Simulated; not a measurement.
# Ge2Y2Au2, PBE: a self-consistent calculation at fixed positions

Program: an electronic-structure code (development build), plane waves with its own PAW datasets. The cell is a known structure type with other elements put in, then strained and with its atoms displaced. It was generated, and needn't be a real material.

## Input

Lengths are in Å, energies in eV and positions fractional. Keys for the starting density, mixing and convergence are left out.

```yaml
crystal:
  lattice:
    - [4.072168, -0.029061, -0.045474]
    - [-2.061252, 3.846955, 0.001464]
    - [-0.080024, -0.043228, 7.61641]
  atoms:
    - { symbol: Ge, position: [0.347521, 0.63405, 0.762305] }
    - { symbol: Ge, position: [0.646187, 0.330476, 0.284915] }
    - { symbol: "Y", position: [0.989913, 0.987423, 0.005811] }
    - { symbol: "Y", position: [0.963679, 0.99972, 0.492613] }
    - { symbol: Au, position: [0.296159, 0.639095, 0.237742] }
    - { symbol: Au, position: [0.640685, 0.285352, 0.745948] }
kpoints:
  mp_grid: { grid: [5, 5, 3], shift: [0.5, 0.5, 0.5] }
magnetization:
  spin_polarized: false
scf:
  occupations: { method: fermi_dirac, width: 0.0454 }
  lower_state_search: "off"
hamiltonian:
  pseudopotentials: { kind: paw }
  xc: pbe
basis:
  ecutwfc: 420
```

## Result

- Free energy: -42590.0056 eV per cell, -7098.3343 eV per atom (its zero depends on the PAW datasets)
- Energy extrapolated to zero smearing: -42589.9966 eV per cell
- Valence electrons: 88
- k-points at the start of the run: 38
- Spin: not polarised

Electrons near each atom are the smooth valence density's integral over a sphere (radii in Å: Ge 1.40, Y 1.40, Au 1.40). The spheres may overlap, only waves up to 11 Å⁻¹ are summed, and the values aren't ionic charges.

| Atom | Electrons |
|---|---|
| Ge 1 | 13.38 |
| Ge 2 | 13.44 |
| Y 3 | 8.90 |
| Y 4 | 8.94 |
| Au 5 | 18.19 |
| Au 6 | 18.18 |

Long-wave Fourier components of the smooth valence density, as the integral over the cell of the density times exp(-iG·r), in electrons:

| h k l | d, Å | Re | Im |
|---|---|---|---|
| 0 0 1 | 7.615 | -0.94 | -0.47 |
| 0 1 0 | 3.832 | -11.4 | -3.81 |
| 0 0 2 | 3.807 | -35.0 | 3.66 |
| 1 -1 0 | 3.616 | -9.96 | 2.59 |
| 1 0 0 | 3.575 | -12.6 | -0.91 |
| 0 1 -1 | 3.439 | -6.06 | 1.23 |
| 0 1 1 | 3.407 | 5.90 | 7.14 |
| 1 -1 -1 | 3.284 | -0.91 | 2.11 |
| 1 0 -1 | 3.267 | 6.39 | 0.12 |
| 1 -1 1 | 3.249 | 1.90 | 2.90 |
| 1 0 1 | 3.206 | -4.35 | -9.08 |
| 0 1 -2 | 2.716 | 25.1 | 4.74 |
| 0 1 2 | 2.686 | 31.0 | 1.59 |
| 1 -1 -2 | 2.640 | 23.0 | -0.03 |

This state isn't known to be the ground state.
